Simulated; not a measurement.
# Sb4Zr4Pd4, PBE: a self-consistent calculation at fixed positions

Program: an electronic-structure code (development build), plane waves with its own PAW datasets. The cell is disordered. It was generated, and needn't be a real material.

## Input

Lengths are in Å, energies in eV and positions fractional. Keys for the starting density, mixing and convergence are left out.

```yaml
crystal:
  lattice:
    - [4.624243, -0.652574, -0.998045]
    - [0.426993, 7.096503, -0.471898]
    - [-0.809572, -0.289715, 7.154105]
  atoms:
    - { symbol: Sb, position: [0.38201, 0.092994, 0.366199] }
    - { symbol: Sb, position: [0.525518, 0.743138, 0.313346] }
    - { symbol: Sb, position: [0.221087, 0.26131, 0.028279] }
    - { symbol: Sb, position: [0.01464, 0.559338, 0.097712] }
    - { symbol: Zr, position: [0.554597, 0.692571, 0.827732] }
    - { symbol: Zr, position: [0.150934, 0.888735, 0.997446] }
    - { symbol: Zr, position: [0.730373, 0.386881, 0.309501] }
    - { symbol: Zr, position: [0.922062, 0.011597, 0.600084] }
    - { symbol: Pd, position: [0.965806, 0.640426, 0.639853] }
    - { symbol: Pd, position: [0.508856, 0.079041, 0.834553] }
    - { symbol: Pd, position: [0.267682, 0.370415, 0.575544] }
    - { symbol: Pd, position: [0.800953, 0.351804, 0.761044] }
kpoints:
  mp_grid: { grid: [4, 3, 3], shift: [0.0, 0.5, 0.0] }
magnetization:
  spin_polarized: false
scf:
  occupations: { method: fermi_dirac }
  lower_state_search: "off"
hamiltonian:
  pseudopotentials: { kind: paw }
  xc: pbe
basis:
  ecutwfc: 420
```

## Result

- Free energy: -70560.3864 eV per cell, -5880.0322 eV per atom (its zero depends on the PAW datasets)
- Energy extrapolated to zero smearing: -70560.2357 eV per cell
- Valence electrons: 180
- k-points at the start of the run: 19
- Spin: not polarised

Electrons near each atom are the smooth valence density's integral over a sphere (radii in Å: Sb 1.40, Zr 1.40, Pd 1.40). The spheres may overlap, only waves up to 11 Å⁻¹ are summed, and the values aren't ionic charges.

| Atom | Electrons |
|---|---|
| Sb 1 | 13.59 |
| Sb 2 | 13.51 |
| Sb 3 | 13.74 |
| Sb 4 | 13.74 |
| Zr 5 | 10.22 |
| Zr 6 | 10.58 |
| Zr 7 | 10.35 |
| Zr 8 | 10.21 |
| Pd 9 | 17.67 |
| Pd 10 | 17.54 |
| Pd 11 | 17.58 |
| Pd 12 | 17.82 |

Long-wave Fourier components of the smooth valence density, as its integral over the cell times exp(-iG·r), in electrons:

| h k l | d, Å | Re | Im |
|---|---|---|---|
| 0 1 0 | 7.041 | -13.2 | -14.0 |
| 0 0 1 | 6.782 | -2.68 | 24.3 |
| 0 1 -1 | 5.266 | -2.48 | 3.08 |
| 0 1 1 | 4.575 | 14.1 | 0.38 |
| 1 0 0 | 4.514 | -0.21 | -6.71 |
| 1 0 -1 | 4.478 | 16.2 | -17.6 |
| 1 -1 0 | 3.995 | -14.8 | -18.9 |
| 1 -1 -1 | 3.799 | -14.5 | 1.83 |
| 1 1 -1 | 3.758 | 12.9 | -10.6 |
| 1 1 0 | 3.631 | -34.3 | -4.73 |
| 0 2 0 | 3.520 | -4.47 | -5.32 |
| 0 0 2 | 3.391 | -9.10 | -1.84 |
| 0 2 -1 | 3.320 | -4.10 | -4.84 |
| 1 0 1 | 3.301 | -10.1 | 3.98 |

This state isn't known to be the ground state.
